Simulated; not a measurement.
# Cs2PdCl4, LDA: a self-consistent calculation at fixed positions

Program: an electronic-structure code (development build), plane waves with its own PAW datasets. The cell is strained, with displaced atoms. It was generated, and needn't be a real material.

## Input

Lengths are in Å, energies in eV and positions fractional. Keys for the starting density, mixing and convergence are left out.

```yaml
crystal:
  lattice:
    - [7.274873, -0.039284, 0.001572]
    - [-0.039284, 7.187786, -0.123621]
    - [0.000992, -0.078002, 4.56542]
  atoms:
    - { symbol: Cs, position: [0.01692, 0.501, 0.488224] }
    - { symbol: Cs, position: [0.496127, 0.004723, 0.514725] }
    - { symbol: Pd, position: [0.988361, 0.999024, 0.997014] }
    - { symbol: Cl, position: [0.212242, 0.229804, 0.998515] }
    - { symbol: Cl, position: [0.777399, 0.213848, 0.992566] }
    - { symbol: Cl, position: [0.766084, 0.773003, 0.97165] }
    - { symbol: Cl, position: [0.234345, 0.778988, 0.01127] }
kpoints:
  mp_grid: { grid: [3, 3, 4], shift: [0.5, 0.0, 0.0] }
magnetization:
  spin_polarized: false
scf:
  occupations: { method: gaussian, width: 0.0515 }
  lower_state_search: "off"
hamiltonian:
  pseudopotentials: { kind: paw }
  xc: lda
basis:
  ecutwfc: 420
```

## Result

- Free energy: -22040.3233 eV per cell, -3148.6176 eV per atom (its zero depends on the PAW datasets)
- Energy extrapolated to zero smearing: -22040.3233 eV per cell
- Valence electrons: 64
- k-points at the start of the run: 19
- Spin: not polarised

Electrons near each atom are the smooth valence density's integral over a sphere (radii in Å: Cs 1.40, Pd 1.40, Cl 1.28). The spheres may overlap, only waves up to 11 Å⁻¹ are summed, and the values aren't ionic charges.

| Atom | Electrons |
|---|---|
| Cs 1 | 6.68 |
| Cs 2 | 6.69 |
| Pd 3 | 17.49 |
| Cl 4 | 6.22 |
| Cl 5 | 6.28 |
| Cl 6 | 6.22 |
| Cl 7 | 6.19 |

Long-wave Fourier components of the smooth valence density, as its integral over the cell times exp(-iG·r), in electrons:

| h k l | d, Å | Re | Im |
|---|---|---|---|
| 1 0 0 | 7.274 | 20.3 | 0.33 |
| 0 1 0 | 7.184 | 20.8 | 0.00 |
| 1 -1 0 | 5.140 | 3.91 | 2.78 |
| 1 1 0 | 5.084 | 3.82 | 1.10 |
| 0 0 1 | 4.563 | 24.8 | 1.22 |
| 0 1 -1 | 3.913 | 17.0 | -0.97 |
| 1 0 1 | 3.866 | 14.9 | 1.16 |
| 1 0 -1 | 3.865 | 17.7 | 1.93 |
| 0 1 1 | 3.794 | 16.2 | 1.24 |
| 2 0 0 | 3.637 | 4.52 | 0.74 |
| 0 2 0 | 3.592 | 4.87 | -0.36 |
| 1 -1 1 | 3.455 | 20.5 | 2.83 |
| 1 1 -1 | 3.438 | 20.8 | 0.65 |
| 1 -1 -1 | 3.372 | 20.3 | 0.73 |

This state isn't known to be the ground state.
